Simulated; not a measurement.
# Pb2Au4Gd4, a composed functional: a self-consistent calculation at fixed positions

Program: an electronic-structure code (development build), plane waves with its own PAW datasets. The cell is a known structure type with other elements put in, then strained and with its atoms displaced. It was generated, and needn't be a real material.

## Input

Lengths are in Å, energies in eV and positions fractional. Keys for the starting density, mixing and convergence are left out.

```yaml
crystal:
  lattice:
    - [7.506016, 0.20034, 0.188689]
    - [0.20034, 8.180036, 0.180412]
    - [0.090205, 0.086248, 3.910191]
  atoms:
    - { symbol: Pb, position: [0.006124, 0.994884, 0.997957] }
    - { symbol: Pb, position: [0.505421, 0.497429, 0.012737] }
    - { symbol: Au, position: [0.372434, 0.879973, 0.997971] }
    - { symbol: Au, position: [0.11761, 0.373102, 0.004724] }
    - { symbol: Au, position: [0.621959, 0.121101, 0.001319] }
    - { symbol: Au, position: [0.879734, 0.629804, 0.990694] }
    - { symbol: Gd, position: [0.170738, 0.662084, 0.491305] }
    - { symbol: Gd, position: [0.327762, 0.169913, 0.484875] }
    - { symbol: Gd, position: [0.83178, 0.317795, 0.496469] }
    - { symbol: Gd, position: [0.68176, 0.83106, 0.495061] }
kpoints:
  mp_grid: { grid: [3, 3, 5], shift: [0.0, 0.5, 0.0] }
magnetization:
  spin_polarized: false
scf:
  occupations: { method: fermi_dirac }
  lower_state_search: "off"
hamiltonian:
  pseudopotentials: { kind: paw }
  xc: { exchange: b88, correlation: pbe }
basis:
  ecutwfc: 420
```

## Result

- Free energy: -114088.0174 eV per cell, -11408.8017 eV per atom (its zero depends on the PAW datasets)
- Energy extrapolated to zero smearing: -114086.3197 eV per cell
- Valence electrons: 176
- k-points at the start of the run: 23
- Spin: not polarised

Electrons near each atom are the smooth valence density's integral over a sphere (radii in Å: Pb 1.40, Au 1.40, Gd 1.40). The spheres may overlap, only waves up to 11 Å⁻¹ are summed, and the values aren't ionic charges.

| Atom | Electrons |
|---|---|
| Pb 1 | 12.11 |
| Pb 2 | 12.08 |
| Au 3 | 17.96 |
| Au 4 | 18.01 |
| Au 5 | 17.98 |
| Au 6 | 18.01 |
| Gd 7 | 15.88 |
| Gd 8 | 15.91 |
| Gd 9 | 15.88 |
| Gd 10 | 15.89 |

Long-wave Fourier components of the smooth valence density, as its integral over the cell times exp(-iG·r), in electrons:

| h k l | d, Å | Re | Im |
|---|---|---|---|
| 0 1 0 | 8.166 | 1.75 | -0.69 |
| 1 0 0 | 7.493 | 2.24 | 0.03 |
| 1 1 0 | 5.663 | -24.5 | 1.64 |
| 1 -1 0 | 5.389 | -23.1 | -0.40 |
| 0 2 0 | 4.083 | -8.43 | -0.80 |
| 0 0 1 | 3.904 | 24.7 | -2.76 |
| 2 0 0 | 3.746 | -7.70 | -0.17 |
| 1 2 0 | 3.663 | -1.28 | -2.15 |
| 0 1 1 | 3.582 | -0.82 | 1.29 |
| 1 0 1 | 3.530 | -1.95 | 0.79 |
| 1 -2 0 | 3.513 | -4.22 | -3.32 |
| 2 1 0 | 3.471 | -5.45 | -0.14 |
| 0 1 -1 | 3.466 | 2.00 | 0.63 |
| 1 0 -1 | 3.398 | 1.20 | -1.74 |

This state isn't known to be the ground state.
